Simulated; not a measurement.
# YbP, B3LYP5: a self-consistent calculation at fixed positions

Program: an electronic-structure code (development build), plane waves with its own PAW datasets. The cell is a known structure type with other elements put in, at an estimated volume. It was generated, and needn't be a real material.

## Input

Lengths are in Å, energies in eV and positions fractional. Keys for the starting density, mixing and convergence are left out.

```yaml
crystal:
  lattice:
    - [0.0, 2.794888, 2.794888]
    - [2.794888, 0.0, 2.794888]
    - [2.794888, 2.794888, 0.0]
  atoms:
    - { symbol: Yb, position: [0.0, 0.0, 0.0], spin: 1.0 }
    - { symbol: P, position: [0.5, 0.5, 0.5] }
kpoints:
  mp_grid: { grid: [6, 6, 6], shift: [0, 0, 0] }
magnetization:
  spin_polarized: true
scf:
  occupations: { method: fermi_dirac }
hamiltonian:
  pseudopotentials: { kind: paw }
  xc: b3lyp5
basis:
  ecutwfc: 420
```

## Result

- Free energy: -14559.5252 eV per cell, -7279.7626 eV per atom (its zero depends on the PAW datasets)
- Energy extrapolated to zero smearing: -14559.5199 eV per cell
- Valence electrons: 29
- k-points at the start of the run: 16
- Spin: collinear
- Total spin moment of the cell: about 1.0 μB

Electrons near each atom are the smooth valence density's integral over a sphere (radii in Å: Yb 1.40, P 1.39). The spheres may overlap, only waves up to 11 Å⁻¹ are summed, and the values aren't ionic charges. The spin moments are the program's own, from other spheres that don't overlap.

| Atom | Electrons | Spin moment, μB |
|---|---|---|
| Yb 1 | 21.87 | 0.94 |
| P 2 | 4.74 | 0.02 |

Long-wave Fourier components of the smooth valence density, as its integral over the cell times exp(-iG·r), in electrons:

| h k l | d, Å | Re | Im |
|---|---|---|---|
| 0 0 1 | 3.227 | 14.7 | 0.00 |
| 0 1 0 | 3.227 | 14.7 | 0.00 |
| 1 0 0 | 3.227 | 14.7 | 0.00 |
| 1 1 1 | 3.227 | 14.7 | 0.00 |
| 0 1 1 | 2.795 | 17.1 | 0.00 |
| 1 0 1 | 2.795 | 17.1 | 0.00 |
| 1 1 0 | 2.795 | 17.1 | 0.00 |
| 0 1 -1 | 1.976 | 11.8 | 0.00 |
| 1 0 -1 | 1.976 | 11.8 | 0.00 |
| 1 1 2 | 1.976 | 11.8 | 0.00 |
| 1 2 1 | 1.976 | 11.8 | 0.00 |
| 1 -1 0 | 1.976 | 11.8 | 0.00 |
| 2 1 1 | 1.976 | 11.8 | 0.00 |
| 0 1 2 | 1.685 | 9.62 | 0.00 |

This state isn't known to be the ground state.
